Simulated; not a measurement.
# ScNi2B2, PBE0: a self-consistent calculation at fixed positions

Program: an electronic-structure code (development build), plane waves with its own PAW datasets. The cell is a known structure type with other elements put in, then strained and with its atoms displaced. It was generated, and needn't be a real material.

## Input

Lengths are in Å, energies in eV and positions fractional. Keys for the starting density, mixing and convergence are left out.

```yaml
crystal:
  lattice:
    - [-0.037401, 3.242612, -0.015523]
    - [3.273944, -0.037401, -0.027049]
    - [1.652809, 1.622426, -4.252794]
  atoms:
    - { symbol: Sc, position: [0.027535, 0.981223, 0.000106] }
    - { symbol: Ni, position: [0.754636, 0.254809, 0.497677] }
    - { symbol: Ni, position: [0.271308, 0.76058, 0.486482] }
    - { symbol: B, position: [0.373031, 0.367947, 0.258245] }
    - { symbol: B, position: [0.640436, 0.61778, 0.736191] }
kpoints:
  mp_grid: { grid: [4, 4, 3], shift: [0, 0, 0] }
magnetization:
  spin_polarized: false
scf:
  occupations: { method: fermi_dirac }
hamiltonian:
  pseudopotentials: { kind: paw }
  xc: pbe0
basis:
  ecutwfc: 420
```

## Result

The hybrid ran on the mesh above. Its free energy and density were then corrected to a 6×6×4 mesh, by adding the change that a PBE run showed between the two meshes.

- Free energy: -14125.2182 eV per cell, -2825.0436 eV per atom (its zero depends on the PAW datasets)
- Valence electrons: 53
- k-points at the start of the run: 26
- Spin: not polarised

Electrons near each atom are the smooth valence density's integral over a sphere (radii in Å: Sc 1.40, Ni 1.38, B 1.15). The spheres may overlap, only waves up to 11 Å⁻¹ are summed, and the values aren't ionic charges.

| Atom | Electrons |
|---|---|
| Sc 1 | 10.02 |
| Ni 2 | 19.26 |
| Ni 3 | 19.25 |
| B 4 | 3.42 |
| B 5 | 3.34 |

Long-wave Fourier components of the smooth valence density, as its integral over the cell times exp(-iG·r), in electrons:

| h k l | d, Å | Re | Im |
|---|---|---|---|
| 0 0 1 | 4.231 | -23.1 | -1.56 |
| 0 1 1 | 3.070 | 5.01 | 0.65 |
| 1 0 1 | 3.037 | 4.79 | -1.09 |
| 0 1 0 | 3.036 | 4.84 | 0.64 |
| 1 0 0 | 3.018 | 2.95 | -0.92 |
| 1 -1 0 | 2.330 | -17.2 | -0.76 |
| 1 1 1 | 2.277 | -16.8 | 1.64 |
| 0 1 2 | 2.154 | 4.35 | 0.55 |
| 1 0 2 | 2.138 | 5.76 | -0.76 |
| 0 1 -1 | 2.119 | 4.13 | 0.66 |
| 1 0 -1 | 2.118 | 7.21 | -1.06 |
| 0 0 2 | 2.115 | 24.7 | 2.12 |
| 1 -1 -1 | 2.045 | 25.0 | -2.91 |
| 1 -1 1 | 2.037 | 25.1 | -0.82 |

This state isn't known to be the ground state.
